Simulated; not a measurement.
# Sc2Cu3Ga2, a composed functional: a self-consistent calculation at fixed positions

Program: an electronic-structure code (development build), plane waves with its own PAW datasets. The cell is a crystal's, with a point defect. It was generated, and needn't be a real material.

## Input

Lengths are in Å, energies in eV and positions fractional. Keys for the starting density, mixing and convergence are left out.

```yaml
crystal:
  lattice:
    - [-3.156055, 6.222276, 2.982996]
    - [3.133892, -0.060884, 3.082602]
    - [3.037433, 3.03404, 0.035575]
  atoms:
    - { symbol: Sc, position: [0.24804, 0.712274, 0.503552] }
    - { symbol: Sc, position: [0.746864, 0.25774, 0.510596] }
    - { symbol: Cu, position: [0.124606, 0.386126, 0.225513] }
    - { symbol: Cu, position: [0.383397, 0.17164, 0.732023] }
    - { symbol: Cu, position: [0.868965, 0.636784, 0.751648] }
    - { symbol: Ga, position: [0.001961, 0.950764, 0.028804] }
    - { symbol: Ga, position: [0.499789, 0.524441, 0.990288] }
kpoints:
  mp_grid: { grid: [2, 3, 3], shift: [0, 0, 0] }
magnetization:
  spin_polarized: false
scf:
  occupations: { method: fermi_dirac }
hamiltonian:
  pseudopotentials: { kind: paw }
  xc:
    exchange: pbe
    correlation: pbe
    exx: { coeff: 0.243, omega: 0.269 }
basis:
  ecutwfc: 420
```

## Result

The hybrid ran on the mesh above. Its free energy and density were then corrected to a 3×5×5 mesh, by adding the change that a PBE run showed between the two meshes.

- Free energy: -31713.6444 eV per cell, -4530.5206 eV per atom (its zero depends on the PAW datasets)
- Valence electrons: 105
- k-points at the start of the run: 10
- Spin: not polarised

Electrons near each atom are the smooth valence density's integral over a sphere (radii in Å: Sc 1.40, Cu 1.40, Ga 1.40). The spheres may overlap, only waves up to 11 Å⁻¹ are summed, and the values aren't ionic charges.

| Atom | Electrons |
|---|---|
| Sc 1 | 9.64 |
| Sc 2 | 9.49 |
| Cu 3 | 18.75 |
| Cu 4 | 18.78 |
| Cu 5 | 18.75 |
| Ga 6 | 12.20 |
| Ga 7 | 12.08 |

Long-wave Fourier components of the smooth valence density, as its integral over the cell times exp(-iG·r), in electrons:

| h k l | d, Å | Re | Im |
|---|---|---|---|
| 1 0 0 | 7.099 | 11.5 | -11.7 |
| 0 1 0 | 3.719 | -17.3 | -7.90 |
| 0 1 1 | 3.712 | -8.75 | 11.4 |
| 1 0 1 | 3.677 | -9.35 | -15.0 |
| 1 -1 0 | 3.627 | 9.53 | -15.7 |
| 2 0 0 | 3.549 | 6.12 | 14.8 |
| 1 1 1 | 3.534 | 0.01 | -15.9 |
| 0 0 1 | 3.479 | 6.24 | 15.0 |
| 1 -1 -1 | 3.089 | -13.2 | -3.35 |
| 2 0 1 | 3.086 | -13.2 | -4.88 |
| 1 1 0 | 3.039 | -13.0 | 9.22 |
| 2 -1 0 | 2.894 | 10.5 | 6.05 |
| 2 1 1 | 2.804 | 10.3 | 14.8 |
| 1 0 -1 | 2.763 | 13.7 | 12.3 |

This state isn't known to be the ground state.
